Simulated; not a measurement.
# Dy4In2Si4, a composed functional +U: a self-consistent calculation at fixed positions

Program: an electronic-structure code (development build), plane waves with its own PAW datasets. The cell is disordered. It was generated, and needn't be a real material.

## Input

Lengths are in Å, energies in eV and positions fractional. Keys for the starting density, mixing and convergence are left out.

```yaml
crystal:
  lattice:
    - [6.730384, 0.614136, 0.351467]
    - [-0.969915, 5.438005, -0.404181]
    - [0.331046, -0.623289, 6.574852]
  atoms:
    - { symbol: Dy, position: [0.563753, 0.088546, 0.188784] }
    - { symbol: Dy, position: [0.356697, 0.137176, 0.704127] }
    - { symbol: Dy, position: [0.806788, 0.445048, 0.680591] }
    - { symbol: Dy, position: [0.044132, 0.034085, 0.323516] }
    - { symbol: In, position: [0.233112, 0.556583, 0.501448] }
    - { symbol: In, position: [0.908951, 0.49026, 0.181293] }
    - { symbol: Si, position: [0.542652, 0.59936, 0.251494] }
    - { symbol: Si, position: [0.074097, 0.811949, 0.896356] }
    - { symbol: Si, position: [0.410926, 0.703455, 0.876296] }
    - { symbol: Si, position: [0.782755, 0.965682, 0.795296] }
kpoints:
  mp_grid: { grid: [3, 4, 3], shift: [0.0, 0.5, 0.5] }
magnetization:
  spin_polarized: false
scf:
  occupations: { method: fermi_dirac }
hamiltonian:
  pseudopotentials: { kind: paw }
  xc: { exchange: { b88: 0.73, pbe: 0.27 }, correlation: vwn5 }
  hubbard:
    projectors: all-electron-ortho-atomic
    sites: [{ species: Dy, l: f, u_eff: 3.39 }]
basis:
  ecutwfc: 420
```

## Result

- Free energy: -56746.5862 eV per cell, -5674.6586 eV per atom (its zero depends on the PAW datasets)
- Energy extrapolated to zero smearing: -56746.4606 eV per cell
- Valence electrons: 122
- k-points at the start of the run: 18
- Spin: not polarised

Electrons near each atom are the smooth valence density's integral over a sphere (radii in Å: Dy 1.40, In 1.40, Si 1.40). The spheres may overlap, only waves up to 11 Å⁻¹ are summed, and the values aren't ionic charges.

| Atom | Electrons |
|---|---|
| Dy 1 | 18.09 |
| Dy 2 | 18.03 |
| Dy 3 | 18.05 |
| Dy 4 | 18.03 |
| In 5 | 11.70 |
| In 6 | 11.63 |
| Si 7 | 3.32 |
| Si 8 | 3.48 |
| Si 9 | 3.33 |
| Si 10 | 3.31 |

Eigenvalues of the Hubbard occupation matrices (for one spin):

- Dy 1 4f: 0.00 0.01 0.94 0.97 0.99 0.99 0.99
- Dy 2 4f: 0.00 0.01 0.96 0.98 0.99 0.99 1.00
- Dy 3 4f: 0.00 0.01 0.94 0.99 0.99 0.99 1.00
- Dy 4 4f: 0.00 0.00 0.97 0.98 0.99 0.99 1.00

Long-wave Fourier components of the smooth valence density, as its integral over the cell times exp(-iG·r), in electrons:

| h k l | d, Å | Re | Im |
|---|---|---|---|
| 1 0 0 | 6.720 | 4.46 | 0.52 |
| 0 0 1 | 6.492 | -14.8 | -5.49 |
| 0 1 0 | 5.439 | 5.86 | -20.5 |
| 1 0 1 | 4.865 | -3.84 | 3.38 |
| 0 1 -1 | 4.561 | 4.71 | 20.7 |
| 1 0 -1 | 4.495 | -14.2 | 22.2 |
| 1 -1 0 | 4.390 | -17.7 | -23.9 |
| 1 1 0 | 4.082 | -11.5 | -6.49 |
| 1 -1 1 | 3.999 | 7.57 | -1.34 |
| 0 1 1 | 3.864 | 10.1 | -13.0 |
| 1 1 -1 | 3.583 | -18.2 | 14.0 |
| 2 0 0 | 3.360 | 4.54 | 11.0 |
| 1 -1 -1 | 3.358 | -22.8 | -1.40 |
| 1 1 1 | 3.341 | 3.04 | -6.77 |

This state isn't known to be the ground state.
